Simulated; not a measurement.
# Ca2Ta2Ga4, PBE: a self-consistent calculation at fixed positions

Program: an electronic-structure code (development build), plane waves with its own PAW datasets. The cell is a known structure type with other elements put in, then strained and with its atoms displaced. It was generated, and needn't be a real material.

## Input

Lengths are in Å, energies in eV and positions fractional. Keys for the starting density, mixing and convergence are left out.

```yaml
crystal:
  lattice:
    - [4.259011, 0.155206, -0.021448]
    - [1.931301, -5.353612, 0.02419]
    - [0.036783, 0.046888, -7.486413]
  atoms:
    - { symbol: Ca, position: [0.504063, 0.056555, 0.274725] }
    - { symbol: Ca, position: [0.540428, 0.933945, 0.749394] }
    - { symbol: Ta, position: [0.253147, 0.413764, 0.732118] }
    - { symbol: Ta, position: [0.748889, 0.579571, 0.252349] }
    - { symbol: Ga, position: [0.146518, 0.697795, 0.440388] }
    - { symbol: Ga, position: [0.833558, 0.308345, 0.927199] }
    - { symbol: Ga, position: [0.841087, 0.340466, 0.534176] }
    - { symbol: Ga, position: [0.123009, 0.668826, 0.086907] }
kpoints:
  mp_grid: { grid: [5, 4, 3], shift: [0.0, 0.0, 0.0] }
magnetization:
  spin_polarized: false
scf:
  occupations: { method: methfessel_paxton, width: 0.0927 }
  lower_state_search: "off"
hamiltonian:
  pseudopotentials: { kind: paw }
  xc: pbe
basis:
  ecutwfc: 420
```

## Result

- Free energy: -38626.1494 eV per cell, -4828.2687 eV per atom (its zero depends on the PAW datasets)
- Energy extrapolated to zero smearing: -38626.1492 eV per cell
- Valence electrons: 98
- k-points at the start of the run: 31
- Spin: not polarised

Electrons near each atom are the smooth valence density's integral over a sphere (radii in Å: Ca 1.40, Ta 1.40, Ga 1.40). The spheres may overlap, only waves up to 11 Å⁻¹ are summed, and the values aren't ionic charges.

| Atom | Electrons |
|---|---|
| Ca 1 | 8.61 |
| Ca 2 | 8.55 |
| Ta 3 | 11.31 |
| Ta 4 | 11.61 |
| Ga 5 | 12.31 |
| Ga 6 | 12.12 |
| Ga 7 | 12.34 |
| Ga 8 | 12.45 |

Long-wave Fourier components of the smooth valence density, as its integral over the cell times exp(-iG·r), in electrons:

| h k l | d, Å | Re | Im |
|---|---|---|---|
| 0 0 1 | 7.486 | -4.76 | -2.77 |
| 0 1 0 | 5.420 | -22.6 | 0.55 |
| 0 1 -1 | 4.416 | -18.0 | -2.02 |
| 0 1 1 | 4.365 | 19.7 | 0.51 |
| 1 0 0 | 4.059 | 10.9 | 4.20 |
| 1 1 0 | 3.863 | -2.14 | 2.39 |
| 0 0 2 | 3.743 | -1.76 | 2.11 |
| 1 0 1 | 3.588 | 3.09 | -0.81 |
| 1 0 -1 | 3.548 | -1.55 | 4.26 |
| 1 1 1 | 3.438 | 3.18 | 1.11 |
| 1 1 -1 | 3.427 | -3.18 | 1.68 |
| 0 1 -2 | 3.098 | -14.2 | -6.67 |
| 0 1 2 | 3.062 | -5.04 | 1.64 |
| 1 -1 0 | 2.857 | -37.5 | -2.56 |

This state isn't known to be the ground state.
